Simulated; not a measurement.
# Ir4Ba2P8, a composed functional: a self-consistent calculation at fixed positions

Program: an electronic-structure code (development build), plane waves with its own PAW datasets. The cell is a known structure type with other elements put in, at an estimated volume. It was generated, and needn't be a real material.

## Input

Lengths are in Å, energies in eV and positions fractional. Keys for the starting density, mixing and convergence are left out.

```yaml
crystal:
  lattice:
    - [-3.18060646, 4.32745256, 0.0]
    - [3.18060646, 0.0, 10.66075065]
    - [3.18060646, 4.32745256, 0.0]
  atoms:
    - { symbol: Ir, position: [0.28814, 0.57628, 0.96186] }
    - { symbol: Ir, position: [0.96186, 0.92372, 0.28814] }
    - { symbol: Ir, position: [0.71186, 0.42372, 0.03814] }
    - { symbol: Ir, position: [0.03814, 0.07628, 0.71186] }
    - { symbol: Ba, position: [0.125, 0.25, 0.125] }
    - { symbol: Ba, position: [0.875, 0.75, 0.875] }
    - { symbol: P, position: [0.11932, 0.59446, 0.39906] }
    - { symbol: P, position: [0.47514, 0.59446, 0.50648] }
    - { symbol: P, position: [0.50648, 0.90554, 0.47514] }
    - { symbol: P, position: [0.39906, 0.90554, 0.11932] }
    - { symbol: P, position: [0.88068, 0.40554, 0.60094] }
    - { symbol: P, position: [0.52486, 0.40554, 0.49352] }
    - { symbol: P, position: [0.49352, 0.09446, 0.52486] }
    - { symbol: P, position: [0.60094, 0.09446, 0.88068] }
kpoints:
  mp_grid: { grid: [4, 2, 4], shift: [0.0, 0.0, 0.0] }
magnetization:
  spin_polarized: false
scf:
  occupations: { method: fermi_dirac, width: 0.0104 }
  lower_state_search: "off"
hamiltonian:
  pseudopotentials: { kind: paw }
  xc: { exchange: r2scan, correlation: pbe }
basis:
  ecutwfc: 500
```

## Result

- Free energy: -65786.8040 eV per cell, -4699.0574 eV per atom (its zero depends on the PAW datasets)
- Energy extrapolated to zero smearing: -65786.8006 eV per cell
- Valence electrons: 128
- k-points at the start of the run: 14
- Spin: not polarised

Electrons near each atom are the smooth valence density's integral over a sphere (radii in Å: Ir 1.40, Ba 1.40, P 1.39). The spheres may overlap, only waves up to 11 Å⁻¹ are summed, and the values aren't ionic charges.

| Atom | Electrons |
|---|---|
| Ir 1 | 15.98 |
| Ir 2 | 15.98 |
| Ir 3 | 15.98 |
| Ir 4 | 15.98 |
| Ba 5 | 7.38 |
| Ba 6 | 7.38 |
| P 7 | 4.96 |
| P 8 | 4.97 |
| P 9 | 4.97 |
| P 10 | 4.96 |
| P 11 | 4.96 |
| P 12 | 4.97 |
| P 13 | 4.97 |
| P 14 | 4.96 |

Long-wave Fourier components of the smooth valence density, as its integral over the cell times exp(-iG·r), in electrons:

| h k l | d, Å | Re | Im |
|---|---|---|---|
| 0 2 0 | 5.330 | 29.9 | 0.00 |
| 0 0 1 | 4.984 | 15.3 | 0.00 |
| 0 1 1 | 4.984 | -15.3 | 0.00 |
| 1 0 0 | 4.984 | 15.3 | 0.00 |
| 1 -1 0 | 4.984 | 15.3 | 0.00 |
| 0 1 -1 | 4.157 | -25.4 | 0.00 |
| 0 2 1 | 4.157 | 25.4 | 0.00 |
| 1 1 0 | 4.157 | 25.4 | 0.00 |
| 1 -2 0 | 4.157 | 25.4 | 0.00 |
| 1 -1 1 | 4.010 | -11.3 | 0.00 |
| 1 1 1 | 4.010 | 11.3 | 0.00 |
| 0 2 -1 | 3.278 | -22.0 | 0.00 |
| 0 3 1 | 3.278 | 22.0 | 0.00 |
| 1 2 0 | 3.278 | -22.0 | 0.00 |

This state isn't known to be the ground state.
